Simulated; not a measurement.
# Cl4Br2, a composed functional: a self-consistent calculation at fixed positions

Program: an electronic-structure code (development build), plane waves with its own PAW datasets. The cell is a known structure type with other elements put in, at an estimated volume, with no exact symmetry. It was generated, and needn't be a real material.

## Input

Lengths are in Å, energies in eV and positions fractional. Keys for the starting density, mixing and convergence are left out.

```yaml
crystal:
  lattice:
    - [-0.07572335, -0.10436156, 5.92651108]
    - [5.96456193, 0.03637775, -0.07656289]
    - [3.05389445, 5.64438858, -3.09943927]
  atoms:
    - { symbol: Cl, position: [0.090444, 0.085983, 0.219276] }
    - { symbol: Cl, position: [0.865554, 0.904988, 0.759388] }
    - { symbol: Cl, position: [0.381254, 0.316177, 0.777467] }
    - { symbol: Cl, position: [0.635551, 0.691835, 0.240244] }
    - { symbol: Br, position: [0.223659, 0.991501, 0.998123] }
    - { symbol: Br, position: [0.747474, 0.012504, 0.993127] }
kpoints:
  mp_grid: { grid: [4, 4, 3], shift: [0.5, 0.0, 0.5] }
magnetization:
  spin_polarized: false
scf:
  occupations: { method: fermi_dirac }
  lower_state_search: "off"
hamiltonian:
  pseudopotentials: { kind: paw }
  xc: { exchange: r2scan, correlation: pbe }
basis:
  ecutwfc: 500
```

## Result

- Free energy: -9909.2051 eV per cell, -1651.5342 eV per atom (its zero depends on the PAW datasets)
- Energy extrapolated to zero smearing: -9909.0807 eV per cell
- Valence electrons: 42
- k-points at the start of the run: 24
- Spin: not polarised

Electrons near each atom are the smooth valence density's integral over a sphere (radii in Å: Cl 1.28, Br 1.40). The spheres may overlap, only waves up to 11 Å⁻¹ are summed, and the values aren't ionic charges.

| Atom | Electrons |
|---|---|
| Cl 1 | 6.36 |
| Cl 2 | 6.28 |
| Cl 3 | 6.26 |
| Cl 4 | 6.24 |
| Br 5 | 6.37 |
| Br 6 | 6.50 |

Long-wave Fourier components of the smooth valence density, as its integral over the cell times exp(-iG·r), in electrons:

| h k l | d, Å | Re | Im |
|---|---|---|---|
| 0 0 1 | 5.571 | 13.2 | 0.35 |
| 1 0 -1 | 5.307 | 0.25 | 0.46 |
| 0 1 1 | 5.283 | 15.1 | -1.04 |
| 0 1 0 | 5.232 | 15.1 | 0.30 |
| 1 0 0 | 5.155 | 1.43 | 1.63 |
| 1 -1 -1 | 4.256 | 0.12 | -0.09 |
| 1 1 0 | 4.150 | 0.23 | 0.80 |
| 1 -1 -2 | 3.438 | -15.3 | -0.57 |
| 1 1 -1 | 3.355 | 15.7 | 0.57 |
| 1 -1 0 | 3.329 | 15.1 | 0.62 |
| 1 1 1 | 3.302 | -13.5 | -0.68 |
| 1 0 -2 | 3.197 | 0.20 | 0.06 |
| 0 1 2 | 3.169 | 3.31 | -1.50 |
| 0 1 -1 | 3.136 | 3.31 | -0.68 |

This state isn't known to be the ground state.
